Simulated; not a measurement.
# TbIrO6Ba2, r2SCAN: a self-consistent calculation at fixed positions

Program: an electronic-structure code (development build), plane waves with its own PAW datasets. The cell matches entry 1529057 of the Crystallography Open Database, at 1.037 times its volume per atom.

## Input

Lengths are in Å, energies in eV and positions fractional. Keys for the starting density, mixing and convergence are left out.

```yaml
crystal:
  lattice:
    - [0.0, 4.243586, 4.243586]
    - [4.243586, 0.0, 4.243586]
    - [4.243586, 4.243586, 0.0]
  atoms:
    - { symbol: Tb, position: [0.5, 0.5, 0.5] }
    - { symbol: Ir, position: [0.0, 0.0, 0.0] }
    - { symbol: O, position: [0.765, 0.235, 0.235] }
    - { symbol: O, position: [0.235, 0.765, 0.235] }
    - { symbol: O, position: [0.235, 0.765, 0.765] }
    - { symbol: O, position: [0.765, 0.235, 0.765] }
    - { symbol: O, position: [0.235, 0.235, 0.765] }
    - { symbol: O, position: [0.765, 0.765, 0.235] }
    - { symbol: Ba, position: [0.25, 0.25, 0.25] }
    - { symbol: Ba, position: [0.75, 0.75, 0.75] }
kpoints:
  mp_grid: { grid: [4, 4, 4], shift: [0.0, 0.0, 0.0] }
magnetization:
  spin_polarized: false
scf:
  occupations: { method: fermi_dirac }
  lower_state_search: standard
hamiltonian:
  pseudopotentials: { kind: paw }
  xc: r2scan
basis:
  ecutwfc: 500
```

## Result

- Free energy: -37250.3029 eV per cell, -3725.0303 eV per atom (its zero depends on the PAW datasets)
- Energy extrapolated to zero smearing: -37250.1799 eV per cell
- Valence electrons: 92
- k-points at the start of the run: 36 (the crystal's symmetry wasn't imposed)
- Spin: not polarised

Electrons near each atom are the smooth valence density's integral over a sphere (radii in Å: Tb 1.40, Ir 1.40, O 0.95, Ba 1.40). The spheres may overlap, only waves up to 11 Å⁻¹ are summed, and the values aren't ionic charges.

| Atom | Electrons |
|---|---|
| Tb 1 | 16.99 |
| Ir 2 | 16.42 |
| O 3 | 5.69 |
| O 4 | 5.69 |
| O 5 | 5.69 |
| O 6 | 5.69 |
| O 7 | 5.69 |
| O 8 | 5.69 |
| Ba 9 | 7.33 |
| Ba 10 | 7.33 |

Long-wave Fourier components of the smooth valence density, as its integral over the cell times exp(-iG·r), in electrons:

| h k l | d, Å | Re | Im |
|---|---|---|---|
| 0 0 1 | 4.900 | 1.32 | 0.00 |
| 0 1 0 | 4.900 | 1.31 | 0.00 |
| 1 0 0 | 4.900 | 1.32 | 0.00 |
| 1 1 1 | 4.900 | 1.32 | 0.00 |
| 0 1 1 | 4.244 | 26.5 | 0.00 |
| 1 0 1 | 4.244 | 26.5 | 0.00 |
| 1 1 0 | 4.244 | 26.5 | 0.00 |
| 0 1 -1 | 3.001 | 19.3 | 0.00 |
| 1 0 -1 | 3.001 | 19.3 | 0.00 |
| 1 1 2 | 3.001 | 19.3 | 0.00 |
| 1 -1 0 | 3.001 | 19.3 | 0.00 |
| 1 2 1 | 3.001 | 19.3 | 0.00 |
| 2 1 1 | 3.001 | 19.3 | 0.00 |
| 0 1 2 | 2.559 | -2.64 | 0.00 |

This state isn't known to be the ground state.
